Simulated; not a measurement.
# PbTiO3, a composed functional: a self-consistent calculation at fixed positions

Program: an electronic-structure code (development build), plane waves with its own PAW datasets. The cell matches entry 2107526 of the Crystallography Open Database, at 0.972 times its volume per atom.

## Input

Lengths are in Å, energies in eV and positions fractional. Keys for the starting density, mixing and convergence are left out.

```yaml
crystal:
  lattice:
    - [3.90626909, 0.0, 0.0]
    - [0.0, 3.90626909, 0.0]
    - [0.0, 0.0, 4.00195708]
  atoms:
    - { symbol: Pb, position: [0.0, 0.0, 0.0] }
    - { symbol: Ti, position: [0.5, 0.5, 0.525] }
    - { symbol: O, position: [0.5, 0.5, 0.072] }
    - { symbol: O, position: [0.5, 0.0, 0.572] }
    - { symbol: O, position: [0.0, 0.5, 0.572] }
kpoints:
  mp_grid: { grid: [5, 5, 5], shift: [0.0, 0.0, 0.5] }
magnetization:
  spin_polarized: false
scf:
  occupations: { method: methfessel_paxton, width: 0.1396 }
  lower_state_search: "off"
hamiltonian:
  pseudopotentials: { kind: paw }
  xc:
    exchange: { pbe: { weight: 1.0, kappa: 0.711, mu: 0.124 } }
    correlation: pbesol
basis:
  ecutwfc: 420
```

## Result

- Free energy: -15914.6647 eV per cell, -3182.9329 eV per atom (its zero depends on the PAW datasets)
- Energy extrapolated to zero smearing: -15914.6647 eV per cell
- Valence electrons: 44
- k-points at the start of the run: 18
- Spin: not polarised

Electrons near each atom are the smooth valence density's integral over a sphere (radii in Å: Pb 1.40, Ti 1.40, O 0.95). The spheres may overlap, only waves up to 11 Å⁻¹ are summed, and the values aren't ionic charges.

| Atom | Electrons |
|---|---|
| Pb 1 | 11.82 |
| Ti 2 | 12.09 |
| O 3 | 5.68 |
| O 4 | 5.69 |
| O 5 | 5.69 |

Long-wave Fourier components of the smooth valence density, as its integral over the cell times exp(-iG·r), in electrons:

| h k l | d, Å | Re | Im |
|---|---|---|---|
| 0 0 1 | 4.002 | -3.74 | 3.55 |
| 0 1 0 | 3.906 | -4.34 | 0.00 |
| 1 0 0 | 3.906 | -4.34 | 0.00 |
| 0 1 1 | 2.795 | 9.76 | 0.81 |
| 0 1 -1 | 2.795 | 9.76 | -0.81 |
| 1 0 1 | 2.795 | 9.76 | 0.81 |
| 1 0 -1 | 2.795 | 9.76 | -0.81 |
| 1 1 0 | 2.762 | 9.26 | 0.00 |
| 1 -1 0 | 2.762 | 9.26 | 0.00 |
| 1 1 1 | 2.273 | 9.35 | -3.82 |
| 1 1 -1 | 2.273 | 9.35 | 3.82 |
| 1 -1 1 | 2.273 | 9.35 | -3.82 |
| 1 -1 -1 | 2.273 | 9.35 | 3.82 |
| 0 0 2 | 2.001 | 14.4 | -8.64 |

This state isn't known to be the ground state.
